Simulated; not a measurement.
# LuFe2F4, r2SCAN: a self-consistent calculation at fixed positions

Program: an electronic-structure code (development build), plane waves with its own PAW datasets. The cell is a known structure type with other elements put in, then strained and with its atoms displaced. It was generated, and needn't be a real material.

## Input

Lengths are in Å, energies in eV and positions fractional. Keys for the starting density, mixing and convergence are left out.

```yaml
crystal:
  lattice:
    - [3.605855, -0.001002, 0.04875]
    - [-1.803796, 3.100457, -0.024236]
    - [0.119976, -2.066241, 8.935963]
  atoms:
    - { symbol: Lu, position: [0.920182, 0.935495, 0.997154] }
    - { symbol: Fe, position: [0.238485, 0.426852, 0.647403] }
    - { symbol: Fe, position: [0.775146, 0.602313, 0.374053] }
    - { symbol: F, position: [0.236183, 0.242406, 0.377116] }
    - { symbol: F, position: [0.840788, 0.739189, 0.59319] }
    - { symbol: F, position: [0.294071, 0.537447, 0.879244] }
    - { symbol: F, position: [0.703778, 0.321997, 0.120586] }
kpoints:
  mp_grid: { grid: [6, 6, 2], shift: [0.5, 0.5, 0.5] }
magnetization:
  spin_polarized: true
  magnetic_field: 272.04
scf:
  occupations: { method: fermi_dirac }
hamiltonian:
  pseudopotentials: { kind: paw }
  xc: r2scan
basis:
  ecutwfc: 500
```

## Result

- Free energy: -26954.4087 eV per cell, -3850.6298 eV per atom (its zero depends on the PAW datasets)
- Energy extrapolated to zero smearing: -26954.3517 eV per cell
- Valence electrons: 85
- k-points at the start of the run: 36
- Spin: collinear
- Total spin moment of the cell: about 6.0 μB

Electrons near each atom are the smooth valence density's integral over a sphere (radii in Å: Lu 1.40, Fe 1.40, F 0.96). The spheres may overlap, only waves up to 11 Å⁻¹ are summed, and the values aren't ionic charges. The spin moments are the program's own, from other spheres that don't overlap.

| Atom | Electrons | Spin moment, μB |
|---|---|---|
| Lu 1 | 22.97 | -0.11 |
| Fe 2 | 15.31 | 2.86 |
| Fe 3 | 16.04 | 2.85 |
| F 4 | 6.84 | 0.10 |
| F 5 | 6.80 | 0.07 |
| F 6 | 6.79 | -0.05 |
| F 7 | 6.78 | -0.03 |

Long-wave Fourier components of the smooth valence density, as its integral over the cell times exp(-iG·r), in electrons:

| h k l | d, Å | Re | Im |
|---|---|---|---|
| 0 0 1 | 8.934 | 2.99 | 0.82 |
| 0 0 2 | 4.467 | 19.7 | 1.77 |
| 1 0 0 | 3.103 | 18.2 | 7.54 |
| 1 -1 0 | 3.088 | 33.2 | 0.99 |
| 0 1 -1 | 3.079 | 25.4 | 5.63 |
| 1 -1 1 | 3.052 | -19.6 | 7.70 |
| 0 1 0 | 3.020 | -11.3 | 4.89 |
| 1 0 -1 | 3.019 | -9.61 | 6.25 |
| 0 0 3 | 2.978 | 33.5 | -1.53 |
| 1 0 1 | 2.851 | 25.4 | 8.01 |
| 0 1 -2 | 2.813 | 24.9 | 10.4 |
| 1 -1 -1 | 2.801 | 19.5 | 4.47 |
| 1 -1 2 | 2.722 | 23.8 | 4.79 |
| 0 1 1 | 2.684 | 19.3 | -2.00 |

This state isn't known to be the ground state.
